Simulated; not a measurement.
# ZnF6Cr, r2SCAN: a self-consistent calculation at fixed positions

Program: an electronic-structure code (development build), plane waves with its own PAW datasets. The cell is a known structure type with other elements put in, at an estimated volume. It was generated, and needn't be a real material.

## Input

Lengths are in Å, energies in eV and positions fractional. Keys for the starting density, mixing and convergence are left out.

```yaml
crystal:
  lattice:
    - [5.03907179, 0.0, 0.0]
    - [-2.51953539, 4.3639658, 0.0]
    - [-2.51953539, 1.45465527, 4.44428568]
  atoms:
    - { symbol: Zn, position: [0.5, 0.5, 0.5] }
    - { symbol: F, position: [0.421, 0.981, 0.249] }
    - { symbol: F, position: [0.019, 0.191, 0.249] }
    - { symbol: F, position: [0.809, 0.579, 0.249] }
    - { symbol: F, position: [0.579, 0.019, 0.751] }
    - { symbol: F, position: [0.981, 0.809, 0.751] }
    - { symbol: F, position: [0.191, 0.421, 0.751] }
    - { symbol: Cr, position: [0.0, 0.0, 0.0] }
kpoints:
  mp_grid: { grid: [4, 4, 4], shift: [0.0, 0.0, 0.5] }
magnetization:
  spin_polarized: true
scf:
  occupations: { method: cold, width: 0.0121 }
hamiltonian:
  pseudopotentials: { kind: paw }
  xc: r2scan
basis:
  ecutwfc: 500
```

## Result

- Free energy: -11568.9655 eV per cell, -1446.1207 eV per atom (its zero depends on the PAW datasets)
- Energy extrapolated to zero smearing: -11568.9655 eV per cell
- Valence electrons: 68
- k-points at the start of the run: 12
- Spin: collinear
- Total spin moment of the cell: about 2.0 μB

Electrons near each atom are the smooth valence density's integral over a sphere (radii in Å: Zn 1.40, F 0.96, Cr 1.40). The spheres may overlap, only waves up to 11 Å⁻¹ are summed, and the values aren't ionic charges. The spin moments are the program's own, from other spheres that don't overlap.

| Atom | Electrons | Spin moment, μB |
|---|---|---|
| Zn 1 | 10.57 | 0.01 |
| F 2 | 6.68 | -0.01 |
| F 3 | 6.68 | -0.01 |
| F 4 | 6.68 | -0.01 |
| F 5 | 6.68 | -0.01 |
| F 6 | 6.68 | -0.01 |
| F 7 | 6.68 | -0.01 |
| Cr 8 | 14.03 | 1.76 |

Long-wave Fourier components of the smooth valence density, as its integral over the cell times exp(-iG·r), in electrons:

| h k l | d, Å | Re | Im |
|---|---|---|---|
| 0 0 1 | 4.444 | 1.56 | 0.00 |
| 1 -1 -1 | 4.147 | 7.13 | 0.00 |
| 0 1 0 | 4.147 | 7.13 | 0.00 |
| 1 0 0 | 4.147 | 7.13 | 0.00 |
| 1 0 -1 | 3.651 | 15.1 | 0.00 |
| 1 -1 0 | 3.651 | 15.1 | 0.00 |
| 0 1 1 | 3.651 | 15.1 | 0.00 |
| 0 1 -1 | 2.649 | 19.6 | 0.00 |
| 1 0 1 | 2.649 | 19.6 | 0.00 |
| 1 -1 -2 | 2.649 | 19.6 | 0.00 |
| 1 1 0 | 2.519 | 2.56 | 0.00 |
| 1 -2 -1 | 2.519 | 2.56 | 0.00 |
| 2 -1 -1 | 2.519 | 2.56 | 0.00 |
| 1 -1 1 | 2.275 | -4.10 | 0.00 |

This state isn't known to be the ground state.
